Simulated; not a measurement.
# Th4Ga2, r2SCAN: a self-consistent calculation at fixed positions

Program: an electronic-structure code (development build), plane waves with its own PAW datasets. The cell matches entry 1524527 of the Crystallography Open Database, at 1.040 times its volume per atom.

## Input

Lengths are in Å, energies in eV and positions fractional. Keys for the starting density, mixing and convergence are left out.

```yaml
crystal:
  lattice:
    - [0.0, 0.0, 6.027297]
    - [3.789093, -3.789093, 3.013648]
    - [3.789093, 3.789093, -3.013648]
  atoms:
    - { symbol: Th, position: [0.6594, 0.5, 0.8188] }
    - { symbol: Th, position: [0.1594, 0.1812, 0.5] }
    - { symbol: Th, position: [0.3406, 0.5, 0.1812] }
    - { symbol: Th, position: [0.8406, 0.8188, 0.5] }
    - { symbol: Ga, position: [0.25, 0.0, 0.0] }
    - { symbol: Ga, position: [0.75, 0.0, 0.0] }
kpoints:
  mp_grid: { grid: [4, 4, 4], shift: [0.0, 0.0, 0.0] }
magnetization:
  spin_polarized: false
scf:
  occupations: { method: fermi_dirac }
  lower_state_search: "off"
hamiltonian:
  pseudopotentials: { kind: paw }
  xc: r2scan
basis:
  ecutwfc: 500
```

## Result

- Free energy: -60561.2150 eV per cell, -10093.5358 eV per atom (its zero depends on the PAW datasets)
- Energy extrapolated to zero smearing: -60561.0939 eV per cell
- Valence electrons: 74
- k-points at the start of the run: 13
- Spin: not polarised

Electrons near each atom are the smooth valence density's integral over a sphere (radii in Å: Th 1.40, Ga 1.40). The spheres may overlap, only waves up to 11 Å⁻¹ are summed, and the values aren't ionic charges.

| Atom | Electrons |
|---|---|
| Th 1 | 8.51 |
| Th 2 | 8.51 |
| Th 3 | 8.51 |
| Th 4 | 8.51 |
| Ga 5 | 12.12 |
| Ga 6 | 12.12 |

Long-wave Fourier components of the smooth valence density, as its integral over the cell times exp(-iG·r), in electrons:

| h k l | d, Å | Re | Im |
|---|---|---|---|
| 0 0 1 | 5.359 | 13.4 | 0.00 |
| 0 1 0 | 5.359 | 13.4 | 0.00 |
| 0 1 1 | 3.789 | 11.1 | 0.00 |
| 0 1 -1 | 3.789 | 11.1 | 0.00 |
| 2 1 -1 | 3.014 | -3.45 | 0.00 |
| 1 0 1 | 2.954 | -11.0 | 0.00 |
| 1 0 -2 | 2.954 | 11.0 | 0.00 |
| 1 1 1 | 2.954 | 11.0 | 0.00 |
| 1 1 -2 | 2.954 | -11.0 | 0.00 |
| 1 2 0 | 2.954 | -11.0 | 0.00 |
| 1 2 -1 | 2.954 | 11.0 | 0.00 |
| 1 -1 0 | 2.954 | 11.0 | 0.00 |
| 1 -1 -1 | 2.954 | -11.0 | 0.00 |
| 0 0 2 | 2.679 | 19.0 | 0.00 |

This state isn't known to be the ground state.
